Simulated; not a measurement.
# Pb2K2F2, PBE: a self-consistent calculation at fixed positions

Program: an electronic-structure code (development build), plane waves with its own PAW datasets. The cell is a known structure type with other elements put in, then strained and with its atoms displaced. It was generated, and needn't be a real material.

## Input

Lengths are in Å, energies in eV and positions fractional. Keys for the starting density, mixing and convergence are left out.

```yaml
crystal:
  lattice:
    - [4.074444, 0.079703, 0.0185]
    - [0.079703, 4.32591, -0.082959]
    - [0.038419, -0.172285, 8.744985]
  atoms:
    - { symbol: Pb, position: [0.268128, 0.249607, 0.17006] }
    - { symbol: Pb, position: [0.796667, 0.780705, 0.842051] }
    - { symbol: K, position: [0.241315, 0.248483, 0.668458] }
    - { symbol: K, position: [0.779626, 0.777731, 0.329283] }
    - { symbol: F, position: [0.755422, 0.272513, 0.979181] }
    - { symbol: F, position: [0.270762, 0.72018, 0.986068] }
kpoints:
  mp_grid: { grid: [5, 4, 2], shift: [0.5, 0.5, 0.0] }
magnetization:
  spin_polarized: false
scf:
  occupations: { method: fermi_dirac, width: 0.0536 }
  lower_state_search: "off"
hamiltonian:
  pseudopotentials: { kind: paw }
  xc: pbe
basis:
  ecutwfc: 420
```

## Result

- Free energy: -28503.8021 eV per cell, -4750.6337 eV per atom (its zero depends on the PAW datasets)
- Energy extrapolated to zero smearing: -28503.7930 eV per cell
- Valence electrons: 60
- k-points at the start of the run: 20
- Spin: not polarised

Electrons near each atom are the smooth valence density's integral over a sphere (radii in Å: Pb 1.40, K 1.40, F 0.96). The spheres may overlap, only waves up to 11 Å⁻¹ are summed, and the values aren't ionic charges.

| Atom | Electrons |
|---|---|
| Pb 1 | 11.92 |
| Pb 2 | 11.93 |
| K 3 | 7.90 |
| K 4 | 7.91 |
| F 5 | 6.65 |
| F 6 | 6.66 |

Long-wave Fourier components of the smooth valence density, as its integral over the cell times exp(-iG·r), in electrons:

| h k l | d, Å | Re | Im |
|---|---|---|---|
| 0 0 1 | 8.740 | 18.8 | 0.86 |
| 0 0 2 | 4.370 | -4.32 | 3.28 |
| 0 1 0 | 4.321 | 1.03 | -0.36 |
| 1 0 0 | 4.072 | 2.58 | -0.37 |
| 0 1 -1 | 3.935 | 3.57 | 0.20 |
| 0 1 1 | 3.815 | -6.44 | 0.95 |
| 1 0 1 | 3.705 | -5.41 | 2.88 |
| 1 0 -1 | 3.677 | 4.72 | -1.81 |
| 0 1 -2 | 3.135 | 18.9 | -0.58 |
| 1 1 0 | 3.022 | -12.9 | 5.13 |
| 0 1 2 | 3.014 | -23.9 | 2.59 |
| 1 0 2 | 2.994 | -23.2 | 4.03 |
| 1 0 -2 | 2.964 | 19.8 | -2.18 |
| 0 0 3 | 2.913 | 5.57 | 5.30 |

This state isn't known to be the ground state.
